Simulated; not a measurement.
# Pd12Nd4, PBE: a self-consistent calculation at fixed positions

Program: an electronic-structure code (development build), plane waves with its own PAW datasets. The cell is a known structure type with other elements put in, then strained and with its atoms displaced. It was generated, and needn't be a real material.

## Input

Lengths are in Å, energies in eV and positions fractional. Keys for the starting density, mixing and convergence are left out.

```yaml
crystal:
  lattice:
    - [2.891039, 5.008794, -0.047333]
    - [-2.894663, 5.010886, -0.029261]
    - [-0.029689, -0.072651, 9.38018]
  atoms:
    - { symbol: Pd, position: [0.513415, 0.48693, 0.001063] }
    - { symbol: Pd, position: [0.508762, 0.005946, 0.483751] }
    - { symbol: Pd, position: [0.982685, 0.528343, 0.00392] }
    - { symbol: Pd, position: [0.501873, 0.464806, 0.493138] }
    - { symbol: Pd, position: [0.518631, 0.006468, 0.008376] }
    - { symbol: Pd, position: [0.986813, 0.491806, 0.485513] }
    - { symbol: Pd, position: [0.845063, 0.815585, 0.234956] }
    - { symbol: Pd, position: [0.199464, 0.650091, 0.751665] }
    - { symbol: Pd, position: [0.331341, 0.837083, 0.276802] }
    - { symbol: Pd, position: [0.176627, 0.144085, 0.746891] }
    - { symbol: Pd, position: [0.846945, 0.307733, 0.248725] }
    - { symbol: Pd, position: [0.634843, 0.194213, 0.734287] }
    - { symbol: Nd, position: [0.335253, 0.337574, 0.258742] }
    - { symbol: Nd, position: [0.651024, 0.669581, 0.74265] }
    - { symbol: Nd, position: [0.996873, 0.01419, 0.009663] }
    - { symbol: Nd, position: [0.961832, 0.984329, 0.504821] }
kpoints:
  mp_grid: { grid: [4, 4, 2], shift: [0.5, 0.0, 0.0] }
magnetization:
  spin_polarized: false
scf:
  occupations: { method: fermi_dirac }
  lower_state_search: "off"
hamiltonian:
  pseudopotentials: { kind: paw }
  xc: pbe
basis:
  ecutwfc: 420
```

## Result

- Free energy: -113002.0617 eV per cell, -7062.6289 eV per atom (its zero depends on the PAW datasets)
- Energy extrapolated to zero smearing: -113000.9119 eV per cell
- Valence electrons: 272
- k-points at the start of the run: 16
- Spin: not polarised

Electrons near each atom are the smooth valence density's integral over a sphere (radii in Å: Pd 1.40, Nd 1.40). The spheres may overlap, only waves up to 11 Å⁻¹ are summed, and the values aren't ionic charges.

| Atom | Electrons |
|---|---|
| Pd 1 | 17.37 |
| Pd 2 | 17.55 |
| Pd 3 | 17.39 |
| Pd 4 | 17.54 |
| Pd 5 | 17.37 |
| Pd 6 | 17.39 |
| Pd 7 | 17.49 |
| Pd 8 | 17.40 |
| Pd 9 | 17.40 |
| Pd 10 | 17.33 |
| Pd 11 | 17.45 |
| Pd 12 | 17.46 |
| Nd 13 | 11.88 |
| Nd 14 | 11.76 |
| Nd 15 | 11.79 |
| Nd 16 | 11.88 |

Long-wave Fourier components of the smooth valence density, as its integral over the cell times exp(-iG·r), in electrons:

| h k l | d, Å | Re | Im |
|---|---|---|---|
| 0 0 1 | 9.379 | -4.11 | -5.64 |
| 0 1 0 | 5.012 | -5.33 | -4.80 |
| 1 1 0 | 5.009 | -1.97 | 7.52 |
| 1 0 0 | 5.008 | -10.1 | 4.25 |
| 0 0 2 | 4.690 | 0.69 | 1.58 |
| 1 1 -1 | 4.447 | 5.41 | -5.67 |
| 1 0 -1 | 4.442 | -8.13 | 10.5 |
| 0 1 -1 | 4.425 | -9.71 | 6.81 |
| 0 1 1 | 4.416 | 7.37 | 1.85 |
| 1 0 1 | 4.394 | 15.6 | -4.96 |
| 1 1 1 | 4.391 | -7.81 | 4.16 |
| 1 1 -2 | 3.450 | -24.0 | 8.91 |
| 1 0 -2 | 3.446 | -21.0 | 16.1 |
| 0 1 -2 | 3.428 | -11.1 | 1.14 |

This state isn't known to be the ground state.
